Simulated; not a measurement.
# BeK4P2, a composed functional: a self-consistent calculation at fixed positions

Program: an electronic-structure code (development build), plane waves with its own PAW datasets. The cell is a known structure type with other elements put in, at an estimated volume. It was generated, and needn't be a real material.

## Input

Lengths are in Å, energies in eV and positions fractional. Keys for the starting density, mixing and convergence are left out.

```yaml
crystal:
  lattice:
    - [2.770405, 4.798483, 0.0]
    - [-2.770405, 4.798483, 0.0]
    - [0.0, -3.198985, 8.388222]
  atoms:
    - { symbol: Be, position: [0.0, 0.0, 0.0] }
    - { symbol: K, position: [0.37615, 0.37615, 0.12845] }
    - { symbol: K, position: [0.62385, 0.62385, 0.87155] }
    - { symbol: P, position: [0.07985, 0.07985, 0.23955] }
    - { symbol: P, position: [0.92015, 0.92015, 0.76045] }
    - { symbol: K, position: [0.20833, 0.20833, 0.62499] }
    - { symbol: K, position: [0.79167, 0.79167, 0.37501] }
kpoints:
  mp_grid: { grid: [4, 4, 2], shift: [0.0, 0.0, 0.0] }
magnetization:
  spin_polarized: false
scf:
  occupations: { method: fermi_dirac }
  lower_state_search: "off"
hamiltonian:
  pseudopotentials: { kind: paw }
  xc: { exchange: rpbe, correlation: lda }
basis:
  ecutwfc: 420
```

## Result

- Free energy: -7899.6800 eV per cell, -1128.5257 eV per atom (its zero depends on the PAW datasets)
- Energy extrapolated to zero smearing: -7899.6799 eV per cell
- Valence electrons: 48
- k-points at the start of the run: 14
- Spin: not polarised

Electrons near each atom are the smooth valence density's integral over a sphere (radii in Å: Be 1.31, K 1.40, P 1.39). The spheres may overlap, only waves up to 11 Å⁻¹ are summed, and the values aren't ionic charges.

| Atom | Electrons |
|---|---|
| Be 1 | 2.15 |
| K 2 | 7.86 |
| K 3 | 7.86 |
| P 4 | 4.53 |
| P 5 | 4.53 |
| K 6 | 7.85 |
| K 7 | 7.85 |

Long-wave Fourier components of the smooth valence density, as its integral over the cell times exp(-iG·r), in electrons:

| h k l | d, Å | Re | Im |
|---|---|---|---|
| 0 0 1 | 8.388 | 2.09 | 0.00 |
| 0 1 0 | 4.714 | 1.58 | 0.00 |
| 1 0 0 | 4.714 | 1.58 | 0.00 |
| 1 1 -1 | 4.714 | 1.58 | 0.00 |
| 0 1 -1 | 4.484 | -6.37 | 0.00 |
| 1 0 -1 | 4.484 | -6.37 | 0.00 |
| 1 1 0 | 4.484 | -6.37 | 0.00 |
| 0 0 2 | 4.194 | -6.25 | 0.00 |
| 0 1 1 | 3.815 | -7.64 | 0.00 |
| 1 0 1 | 3.815 | -7.64 | 0.00 |
| 1 1 -2 | 3.815 | -7.64 | 0.00 |
| 1 0 -2 | 3.473 | 16.1 | 0.00 |
| 1 1 1 | 3.473 | 16.1 | 0.00 |
| 0 1 -2 | 3.473 | 16.1 | 0.00 |

This state isn't known to be the ground state.
